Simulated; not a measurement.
# In2Li6, r2SCAN: a self-consistent calculation at fixed positions

Program: an electronic-structure code (development build), plane waves with its own PAW datasets. The cell is disordered. It was generated, and needn't be a real material.

## Input

Lengths are in Å, energies in eV and positions fractional. Keys for the starting density, mixing and convergence are left out.

```yaml
crystal:
  lattice:
    - [5.050858, -0.066806, 0.170248]
    - [0.363568, 5.247178, -0.341196]
    - [-1.772255, -0.413562, 4.95936]
  atoms:
    - { symbol: In, position: [0.135817, 0.376556, 0.447125] }
    - { symbol: In, position: [0.668385, 0.075093, 0.282013] }
    - { symbol: Li, position: [0.169647, 0.874199, 0.421593] }
    - { symbol: Li, position: [0.344044, 0.71912, 0.874794] }
    - { symbol: Li, position: [0.711357, 0.95547, 0.757477] }
    - { symbol: Li, position: [0.851482, 0.585527, 0.026238] }
    - { symbol: Li, position: [0.160911, 0.209969, 0.927373] }
    - { symbol: Li, position: [0.546666, 0.568424, 0.328162] }
kpoints:
  mp_grid: { grid: [4, 4, 4], shift: [0.5, 0.0, 0.5] }
magnetization:
  spin_polarized: false
scf:
  occupations: { method: fermi_dirac }
  lower_state_search: "off"
hamiltonian:
  pseudopotentials: { kind: paw }
  xc: r2scan
basis:
  ecutwfc: 500
```

## Result

- Free energy: -12454.7655 eV per cell, -1556.8457 eV per atom (its zero depends on the PAW datasets)
- Energy extrapolated to zero smearing: -12454.7351 eV per cell
- Valence electrons: 44
- k-points at the start of the run: 32
- Spin: not polarised

Electrons near each atom are the smooth valence density's integral over a sphere (radii in Å: In 1.40, Li 1.40). The spheres may overlap, only waves up to 11 Å⁻¹ are summed, and the values aren't ionic charges.

| Atom | Electrons |
|---|---|
| In 1 | 11.62 |
| In 2 | 11.62 |
| Li 3 | 2.91 |
| Li 4 | 2.80 |
| Li 5 | 2.72 |
| Li 6 | 2.74 |
| Li 7 | 2.72 |
| Li 8 | 2.86 |

Long-wave Fourier components of the smooth valence density, as its integral over the cell times exp(-iG·r), in electrons:

| h k l | d, Å | Re | Im |
|---|---|---|---|
| 0 1 0 | 5.201 | 1.75 | -7.54 |
| 0 0 1 | 4.976 | -8.95 | -12.2 |
| 1 0 0 | 4.817 | 1.33 | 0.00 |
| 1 0 -1 | 4.131 | -9.31 | 2.65 |
| 0 1 -1 | 3.906 | 8.35 | 8.52 |
| 1 1 0 | 3.543 | -7.99 | 6.31 |
| 1 -1 0 | 3.526 | -4.88 | 13.8 |
| 1 1 -1 | 3.464 | -2.64 | -4.60 |
| 0 1 1 | 3.349 | -2.69 | 2.94 |
| 1 -1 -1 | 3.046 | -1.81 | -11.6 |
| 1 0 1 | 3.038 | 1.83 | 6.57 |
| 1 -1 1 | 2.733 | 3.13 | -2.04 |
| 0 2 0 | 2.601 | 4.22 | -0.35 |
| 1 0 -2 | 2.541 | 4.97 | -11.2 |

This state isn't known to be the ground state.
